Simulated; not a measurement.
# Os4Se8, a composed functional +U: a self-consistent calculation at fixed positions

Program: an electronic-structure code (development build), plane waves with its own PAW datasets. The cell is a slab in vacuum. It was generated, and needn't be a real material.

## Input

Lengths are in Å, energies in eV and positions fractional. Keys for the starting density, mixing and convergence are left out.

```yaml
crystal:
  lattice:
    - [8.291749, 0.0, 0.0]
    - [0.027706, 5.86663, 0.0]
    - [0.0, 0.0, 20.09306027]
  atoms:
    - { symbol: Os, position: [0.445122, 0.002641, 0.57565306] }
    - { symbol: Os, position: [0.957815, 0.977289, 0.57451185] }
    - { symbol: Os, position: [0.695349, 0.486765, 0.47381231] }
    - { symbol: Os, position: [0.201152, 0.507049, 0.47360119] }
    - { symbol: Se, position: [0.812014, 0.362719, 0.57696837] }
    - { symbol: Se, position: [0.43421, 0.607444, 0.52873676] }
    - { symbol: Se, position: [0.198712, 0.1329, 0.52795879] }
    - { symbol: Se, position: [0.815859, 0.876924, 0.47445782] }
    - { symbol: Se, position: [0.061663, 0.621456, 0.57326248] }
    - { symbol: Se, position: [0.933263, 0.357686, 0.42303163] }
    - { symbol: Se, position: [0.20038, 0.881526, 0.42619382] }
    - { symbol: Se, position: [0.555113, 0.104517, 0.4691503] }
kpoints:
  mp_grid: { grid: [2, 3, 1], shift: [0.0, 0.0, 0.0] }
magnetization:
  spin_polarized: false
scf:
  occupations: { method: fermi_dirac, width: 0.0485 }
  lower_state_search: "off"
hamiltonian:
  pseudopotentials: { kind: paw }
  xc: { exchange: { rpw86: 0.13, slater: 0.87 }, correlation: pbe }
  hubbard:
    projectors: all-electron-ortho-atomic
    sites: [{ species: Os, l: d, u_eff: 0.53 }]
efield:
  axis: 3
  dipole_correction: true
basis:
  ecutwfc: 420
```

## Result

- Free energy: -87255.5208 eV per cell, -7271.2934 eV per atom (its zero depends on the PAW datasets)
- Energy extrapolated to zero smearing: -87255.4852 eV per cell
- Valence electrons: 192
- k-points at the start of the run: 4
- Spin: not polarised

Electrons near each atom are the smooth valence density's integral over a sphere (radii in Å: Os 1.40, Se 1.40). The spheres may overlap, only waves up to 11 Å⁻¹ are summed, and the values aren't ionic charges.

| Atom | Electrons |
|---|---|
| Os 1 | 14.74 |
| Os 2 | 15.01 |
| Os 3 | 14.96 |
| Os 4 | 15.05 |
| Se 5 | 15.05 |
| Se 6 | 15.26 |
| Se 7 | 15.37 |
| Se 8 | 15.06 |
| Se 9 | 15.32 |
| Se 10 | 15.03 |
| Se 11 | 14.97 |
| Se 12 | 15.06 |

Eigenvalues of the Hubbard occupation matrices (for one spin):

- Os 1 5d: 0.51 0.52 0.84 0.87 0.88
- Os 2 5d: 0.56 0.56 0.79 0.83 0.87
- Os 3 5d: 0.55 0.57 0.73 0.82 0.88
- Os 4 5d: 0.55 0.57 0.76 0.84 0.85

Long-wave Fourier components of the smooth valence density, as the integral over the cell of the density times exp(-iG·r), in electrons:

| h k l | d, Å | Re | Im |
|---|---|---|---|
| 0 0 1 | 20.093 | -178 | 9.09 |
| 0 0 2 | 10.046 | 140 | -14.6 |
| 1 0 0 | 8.292 | 20.8 | -2.68 |
| 1 0 1 | 7.665 | -17.1 | 3.29 |
| 1 0 -1 | 7.665 | -16.5 | 2.04 |
| 0 0 3 | 6.698 | -88.4 | 14.6 |
| 1 0 2 | 6.395 | 5.37 | -3.78 |
| 1 0 -2 | 6.395 | 6.85 | -1.36 |
| 0 1 0 | 5.867 | 1.71 | -1.59 |
| 0 1 1 | 5.631 | -1.79 | 4.21 |
| 0 1 -1 | 5.631 | -0.04 | -1.76 |
| 1 0 3 | 5.210 | 11.6 | 3.97 |
| 1 0 -3 | 5.210 | 4.00 | 0.58 |
| 0 1 2 | 5.066 | 0.34 | -5.19 |

This state isn't known to be the ground state.
